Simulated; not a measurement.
# Yb2Ge4Ni4, PBE: a self-consistent calculation at fixed positions

Program: an electronic-structure code (development build), plane waves with its own PAW datasets. The cell is a known structure type with other elements put in, at an estimated volume. It was generated, and needn't be a real material.

## Input

Lengths are in Å, energies in eV and positions fractional. Keys for the starting density, mixing and convergence are left out.

```yaml
crystal:
  lattice:
    - [4.12675767, 4.12675767, 0.0]
    - [-4.12675767, 4.12675767, 0.0]
    - [2.06337883, 2.06337883, -4.81684621]
  symmetry: { detect: false, time_reversal: true }
  atoms:
    - { symbol: Yb, position: [0.0, 0.0, 0.0], spin: 1.0 }
    - { symbol: Yb, position: [0.5, 0.5, 0.0], spin: 1.0 }
    - { symbol: Ge, position: [0.375, 0.0, 0.25] }
    - { symbol: Ge, position: [0.875, 0.5, 0.25] }
    - { symbol: Ge, position: [0.125, 0.5, 0.75] }
    - { symbol: Ge, position: [0.625, 0.0, 0.75] }
    - { symbol: Ni, position: [0.0, 0.75, 0.5], spin: 2.0 }
    - { symbol: Ni, position: [0.5, 0.25, 0.5], spin: 2.0 }
    - { symbol: Ni, position: [0.0, 0.25, 0.5], spin: 2.0 }
    - { symbol: Ni, position: [0.5, 0.75, 0.5], spin: 2.0 }
kpoints:
  mp_grid: { grid: [4, 3, 4], shift: [0.0, 0.5, 0.0] }
magnetization:
  spin_polarized: true
scf:
  occupations: { method: fermi_dirac }
  lower_state_search: "off"
hamiltonian:
  pseudopotentials: { kind: paw }
  xc: pbe
basis:
  ecutwfc: 420
```

## Result

- Free energy: -68134.6839 eV per cell, -6813.4684 eV per atom (its zero depends on the PAW datasets)
- Energy extrapolated to zero smearing: -68134.4617 eV per cell
- Valence electrons: 176
- k-points at the start of the run: 26
- Spin: collinear, with every site's spin moment under 0.01 μB

Electrons near each atom are the smooth valence density's integral over a sphere (radii in Å: Yb 1.40, Ge 1.40, Ni 1.38). The spheres may overlap, only waves up to 11 Å⁻¹ are summed, and the values aren't ionic charges.

| Atom | Electrons |
|---|---|
| Yb 1 | 22.18 |
| Yb 2 | 22.18 |
| Ge 3 | 13.29 |
| Ge 4 | 13.29 |
| Ge 5 | 13.29 |
| Ge 6 | 13.29 |
| Ni 7 | 17.75 |
| Ni 8 | 17.75 |
| Ni 9 | 17.75 |
| Ni 10 | 17.75 |

Long-wave Fourier components of the smooth valence density, as its integral over the cell times exp(-iG·r), in electrons:

| h k l | d, Å | Re | Im |
|---|---|---|---|
| 0 0 1 | 4.817 | -23.7 | 0.00 |
| 1 1 0 | 3.793 | 6.21 | 0.00 |
| 1 -1 0 | 3.793 | 6.21 | 0.00 |
| 1 1 1 | 3.793 | 6.21 | 0.00 |
| 1 -1 1 | 3.793 | 6.21 | 0.00 |
| 0 2 0 | 2.918 | 16.5 | 0.00 |
| 2 0 1 | 2.918 | 16.5 | 0.00 |
| 1 1 -1 | 2.534 | 53.9 | 0.00 |
| 1 -1 -1 | 2.534 | 53.9 | 0.00 |
| 1 1 2 | 2.534 | 53.9 | 0.00 |
| 1 -1 2 | 2.534 | 53.9 | 0.00 |
| 2 0 0 | 2.496 | 78.2 | 0.00 |
| 0 2 1 | 2.496 | 78.2 | 0.00 |
| 0 2 -1 | 2.496 | 78.2 | 0.00 |

This state isn't known to be the ground state.
